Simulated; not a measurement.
# Pd2InDyCd2C2N6, PBE: a self-consistent calculation at fixed positions

Program: an electronic-structure code (development build), plane waves with its own PAW datasets. The cell is a stack of two films. It was generated, and needn't be a real material.

## Input

Lengths are in Å, energies in eV and positions fractional. Keys for the starting density, mixing and convergence are left out.

```yaml
crystal:
  lattice:
    - [4.889895, -0.015795, -0.024988]
    - [2.458626, -4.01523, 0.054542]
    - [-0.052444, -0.162455, 9.778437]
  atoms:
    - { symbol: Pd, position: [0.805313, 0.345131, 0.142765] }
    - { symbol: Pd, position: [0.129319, 0.67594, 0.317187] }
    - { symbol: In, position: [0.133814, 0.649013, 0.036104] }
    - { symbol: Dy, position: [0.474911, 0.99529, 0.236233] }
    - { symbol: Cd, position: [0.16044, 0.570439, 0.74799] }
    - { symbol: Cd, position: [0.850666, 0.206647, 0.473971] }
    - { symbol: C, position: [0.497627, 0.876689, 0.615245] }
    - { symbol: C, position: [0.827153, 0.228643, 0.889798] }
    - { symbol: "N", position: [0.247941, 0.137421, 0.617013] }
    - { symbol: "N", position: [0.752244, 0.886705, 0.622753] }
    - { symbol: "N", position: [0.513325, 0.610675, 0.611688] }
    - { symbol: "N", position: [0.089924, 0.953478, 0.89307] }
    - { symbol: "N", position: [0.580725, 0.198695, 0.899973] }
    - { symbol: "N", position: [0.825607, 0.467398, 0.886818] }
kpoints:
  mp_grid: { grid: [4, 5, 2], shift: [0.0, 0.0, 0.5] }
magnetization:
  spin_polarized: false
scf:
  occupations: { method: fermi_dirac }
  lower_state_search: "off"
hamiltonian:
  pseudopotentials: { kind: paw }
  xc: pbe
basis:
  ecutwfc: 420
```

## Result

- Free energy: -49447.5141 eV per cell, -3531.9653 eV per atom (its zero depends on the PAW datasets)
- Energy extrapolated to zero smearing: -49447.0156 eV per cell
- Valence electrons: 147
- k-points at the start of the run: 20
- Spin: not polarised

Electrons near each atom are the smooth valence density's integral over a sphere (radii in Å: Pd 1.40, In 1.40, Dy 1.40, Cd 1.40, C 1.06, N 1.02). The spheres may overlap, only waves up to 11 Å⁻¹ are summed, and the values aren't ionic charges.

| Atom | Electrons |
|---|---|
| Pd 1 | 17.26 |
| Pd 2 | 17.25 |
| In 3 | 11.81 |
| Dy 4 | 17.95 |
| Cd 5 | 18.97 |
| Cd 6 | 18.81 |
| C 7 | 6.45 |
| C 8 | 6.55 |
| N 9 | 5.35 |
| N 10 | 5.20 |
| N 11 | 5.30 |
| N 12 | 5.42 |
| N 13 | 5.10 |
| N 14 | 5.49 |

Long-wave Fourier components of the smooth valence density, as its integral over the cell times exp(-iG·r), in electrons:

| h k l | d, Å | Re | Im |
|---|---|---|---|
| 0 0 1 | 9.774 | -1.25 | -11.0 |
| 0 0 2 | 4.887 | -16.1 | -6.07 |
| 1 1 0 | 4.186 | 14.7 | 12.0 |
| 1 0 0 | 4.161 | 20.1 | -0.77 |
| 0 1 0 | 4.006 | -8.50 | -1.70 |
| 1 0 -1 | 3.865 | -6.78 | -7.77 |
| 1 1 1 | 3.860 | -12.3 | 3.02 |
| 1 1 -1 | 3.837 | 6.93 | 3.70 |
| 1 0 1 | 3.792 | 9.88 | 2.65 |
| 0 1 1 | 3.751 | -15.4 | -10.3 |
| 0 1 -1 | 3.664 | -8.06 | 14.1 |
| 0 0 3 | 3.258 | -6.66 | 8.23 |
| 1 0 -2 | 3.210 | 4.47 | 10.4 |
| 1 1 2 | 3.193 | 9.92 | -4.01 |

This state isn't known to be the ground state.
